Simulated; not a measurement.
# P8MgCo, a composed functional: a self-consistent calculation at fixed positions

Program: an electronic-structure code (development build), plane waves with its own PAW datasets. The cell is a crystal's, with a point defect. It was generated, and needn't be a real material.

## Input

Lengths are in Å, energies in eV and positions fractional. Keys for the starting density, mixing and convergence are left out.

```yaml
crystal:
  lattice:
    - [5.062677, 0.062348, -0.058254]
    - [0.061633, 4.976882, -0.0086]
    - [-1.199532, -0.026318, 7.421148]
  atoms:
    - { symbol: P, position: [0.747509, 0.286782, 0.749585] }
    - { symbol: P, position: [0.248894, 0.790516, 0.761681] }
    - { symbol: P, position: [0.251355, 0.713881, 0.257699] }
    - { symbol: P, position: [0.742829, 0.204908, 0.239546] }
    - { symbol: P, position: [0.599076, 0.895661, 0.402352] }
    - { symbol: P, position: [0.401193, 0.398143, 0.097093] }
    - { symbol: P, position: [0.398649, 0.10968, 0.597374] }
    - { symbol: P, position: [0.596806, 0.608869, 0.895111] }
    - { symbol: Mg, position: [0.993274, 0.994691, 0.000973] }
    - { symbol: Co, position: [0.000547, 0.495963, 0.50322] }
kpoints:
  mp_grid: { grid: [4, 4, 3], shift: [0.5, 0.5, 0.5] }
magnetization:
  spin_polarized: false
scf:
  occupations: { method: fermi_dirac }
  lower_state_search: "off"
hamiltonian:
  pseudopotentials: { kind: paw }
  xc: { exchange: { slater: 0.56, rpbe: 0.44 }, correlation: pbe }
total_charge: 1
basis:
  ecutwfc: 420
```

## Result

- Free energy: -12844.6777 eV per cell, -1284.4678 eV per atom (its zero depends on the PAW datasets)
- Energy extrapolated to zero smearing: -12844.6248 eV per cell
- Valence electrons: 66
- k-points at the start of the run: 24
- Spin: not polarised

Electrons near each atom are the smooth valence density's integral over a sphere (radii in Å: P 1.39, Mg 1.40, Co 1.39). The spheres may overlap, only waves up to 11 Å⁻¹ are summed, and the values aren't ionic charges.

| Atom | Electrons |
|---|---|
| P 1 | 4.72 |
| P 2 | 4.70 |
| P 3 | 4.68 |
| P 4 | 4.71 |
| P 5 | 4.80 |
| P 6 | 4.86 |
| P 7 | 4.74 |
| P 8 | 4.95 |
| Mg 9 | 9.05 |
| Co 10 | 16.08 |

Long-wave Fourier components of the smooth valence density, as its integral over the cell times exp(-iG·r), in electrons:

| h k l | d, Å | Re | Im |
|---|---|---|---|
| 0 0 1 | 7.407 | -6.56 | 0.43 |
| 1 0 0 | 4.987 | 12.4 | 0.23 |
| 0 1 0 | 4.976 | -6.35 | -0.04 |
| 1 0 -1 | 4.509 | -6.35 | 0.18 |
| 0 1 -1 | 4.136 | 15.3 | 1.14 |
| 0 1 1 | 4.125 | 15.4 | 0.10 |
| 1 0 1 | 3.844 | -6.17 | 0.72 |
| 0 0 2 | 3.703 | 14.6 | -0.30 |
| 1 1 0 | 3.565 | -0.04 | 0.49 |
| 1 -1 0 | 3.481 | -11.3 | 0.49 |
| 1 1 -1 | 3.381 | 20.8 | 1.12 |
| 1 -1 -1 | 3.303 | 20.4 | -0.07 |
| 1 0 -2 | 3.251 | 22.0 | 0.82 |
| 1 1 1 | 3.067 | 27.4 | 0.55 |

This state isn't known to be the ground state.
